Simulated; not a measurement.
# Na4La2Te6, PBE: a self-consistent calculation at fixed positions

Program: an electronic-structure code (development build), plane waves with its own PAW datasets. The cell is a known structure type with other elements put in, then strained and with its atoms displaced. It was generated, and needn't be a real material.

## Input

Lengths are in Å, energies in eV and positions fractional. Keys for the starting density, mixing and convergence are left out.

```yaml
crystal:
  lattice:
    - [7.600771, 0.05427, -0.015694]
    - [3.753325, -6.232365, 0.088997]
    - [2.583784, 0.129122, -7.386415]
  atoms:
    - { symbol: Na, position: [0.003332, 0.991284, 0.004956] }
    - { symbol: Na, position: [0.163876, 0.68083, 0.502548] }
    - { symbol: Na, position: [0.829503, 0.32153, 0.499922] }
    - { symbol: La, position: [0.677474, 0.663817, 0.984645] }
    - { symbol: La, position: [0.335586, 0.332029, 0.000382] }
    - { symbol: Na, position: [0.488835, 0.008707, 0.504387] }
    - { symbol: Te, position: [0.929431, 0.634071, 0.223306] }
    - { symbol: Te, position: [0.427209, 0.641074, 0.782527] }
    - { symbol: Te, position: [0.070173, 0.357982, 0.777172] }
    - { symbol: Te, position: [0.564614, 0.374579, 0.22161] }
    - { symbol: Te, position: [0.284115, 0.999776, 0.237838] }
    - { symbol: Te, position: [0.729179, 0.993865, 0.766147] }
kpoints:
  mp_grid: { grid: [3, 3, 3], shift: [0.0, 0.0, 0.0] }
magnetization:
  spin_polarized: false
scf:
  occupations: { method: fermi_dirac }
  lower_state_search: "off"
hamiltonian:
  pseudopotentials: { kind: paw }
  xc: pbe
basis:
  ecutwfc: 420
```

## Result

- Free energy: -60335.0536 eV per cell, -5027.9211 eV per atom (its zero depends on the PAW datasets)
- Energy extrapolated to zero smearing: -60334.9218 eV per cell
- Valence electrons: 154
- k-points at the start of the run: 14
- Spin: not polarised

Electrons near each atom are the smooth valence density's integral over a sphere (radii in Å: Na 1.40, La 1.40, Te 1.40). The spheres may overlap, only waves up to 11 Å⁻¹ are summed, and the values aren't ionic charges.

| Atom | Electrons |
|---|---|
| Na 1 | 8.29 |
| Na 2 | 8.26 |
| Na 3 | 8.25 |
| La 4 | 8.52 |
| La 5 | 8.48 |
| Na 6 | 8.25 |
| Te 7 | 14.26 |
| Te 8 | 14.29 |
| Te 9 | 14.30 |
| Te 10 | 14.26 |
| Te 11 | 14.25 |
| Te 12 | 14.29 |

Long-wave Fourier components of the smooth valence density, as its integral over the cell times exp(-iG·r), in electrons:

| h k l | d, Å | Re | Im |
|---|---|---|---|
| 0 0 1 | 7.378 | 14.4 | 0.85 |
| 0 1 0 | 6.257 | -8.05 | 0.98 |
| 1 0 0 | 6.231 | -4.80 | -0.66 |
| 1 1 0 | 6.211 | -4.48 | -0.64 |
| 1 0 1 | 5.687 | -5.10 | 1.33 |
| 1 1 1 | 5.555 | -5.58 | 0.27 |
| 0 1 -1 | 4.845 | -3.75 | 0.05 |
| 0 1 1 | 4.702 | -4.72 | 2.01 |
| 1 1 -1 | 4.219 | 3.98 | 0.62 |
| 1 0 -1 | 4.176 | 4.72 | -0.15 |
| 2 1 1 | 3.751 | -4.96 | -1.74 |
| 1 0 2 | 3.706 | 7.08 | -0.98 |
| 0 0 2 | 3.689 | -23.8 | 1.12 |
| 1 1 2 | 3.636 | 10.5 | 0.99 |

This state isn't known to be the ground state.
